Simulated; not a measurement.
# Ce3Pd3Se3, PBE: a self-consistent calculation at fixed positions

Program: an electronic-structure code (development build), plane waves with its own PAW datasets. The cell is a known structure type with other elements put in, at an estimated volume. It was generated, and needn't be a real material.

## Input

Lengths are in Å, energies in eV and positions fractional. Keys for the starting density, mixing and convergence are left out.

```yaml
crystal:
  lattice:
    - [4.076677, 7.061008, 0.0]
    - [-4.076677, 7.061008, 0.0]
    - [0.0, 0.0, 4.360604]
  atoms:
    - { symbol: Ce, position: [0.58362, 0.41638, 0.5] }
    - { symbol: Ce, position: [0.41638, 0.0, 0.5] }
    - { symbol: Ce, position: [0.0, 0.58362, 0.5] }
    - { symbol: Pd, position: [0.0, 0.0, 0.5] }
    - { symbol: Se, position: [0.2375, 0.7625, 0.0] }
    - { symbol: Se, position: [0.7625, 0.0, 0.0] }
    - { symbol: Se, position: [0.0, 0.2375, 0.0] }
    - { symbol: Pd, position: [0.3333, 0.3334, 0.0] }
    - { symbol: Pd, position: [0.6667, 0.6666, 0.0] }
kpoints:
  mp_grid: { grid: [3, 3, 4], shift: [0.0, 0.0, 0.5] }
magnetization:
  spin_polarized: false
scf:
  occupations: { method: fermi_dirac }
  lower_state_search: "off"
hamiltonian:
  pseudopotentials: { kind: paw }
  xc: pbe
basis:
  ecutwfc: 420
```

## Result

- Free energy: -57058.3494 eV per cell, -6339.8166 eV per atom (its zero depends on the PAW datasets)
- Energy extrapolated to zero smearing: -57057.8385 eV per cell
- Valence electrons: 138
- k-points at the start of the run: 8
- Spin: not polarised

Electrons near each atom are the smooth valence density's integral over a sphere (radii in Å: Ce 1.40, Pd 1.40, Se 1.40). The spheres may overlap, only waves up to 11 Å⁻¹ are summed, and the values aren't ionic charges.

| Atom | Electrons |
|---|---|
| Ce 1 | 9.18 |
| Ce 2 | 9.18 |
| Ce 3 | 9.18 |
| Pd 4 | 17.05 |
| Se 5 | 14.78 |
| Se 6 | 14.78 |
| Se 7 | 14.78 |
| Pd 8 | 17.13 |
| Pd 9 | 17.13 |

Long-wave Fourier components of the smooth valence density, as its integral over the cell times exp(-iG·r), in electrons:

| h k l | d, Å | Re | Im |
|---|---|---|---|
| 0 1 0 | 7.061 | 9.94 | 0.00 |
| 1 0 0 | 7.061 | 9.96 | 0.00 |
| 1 1 0 | 7.061 | 9.96 | 0.00 |
| 0 0 1 | 4.361 | 32.3 | 0.00 |
| 1 -1 0 | 4.077 | 23.5 | 10.9 |
| 1 2 0 | 4.077 | 23.5 | 10.9 |
| 2 1 0 | 4.077 | 23.5 | -10.9 |
| 0 1 1 | 3.710 | -8.28 | 0.00 |
| 0 1 -1 | 3.710 | -8.28 | 0.00 |
| 1 0 1 | 3.710 | -8.27 | 0.00 |
| 1 0 -1 | 3.710 | -8.27 | 0.00 |
| 1 1 1 | 3.710 | -8.27 | 0.00 |
| 1 1 -1 | 3.710 | -8.27 | 0.00 |
| 0 2 0 | 3.530 | -0.21 | 0.00 |

This state isn't known to be the ground state.
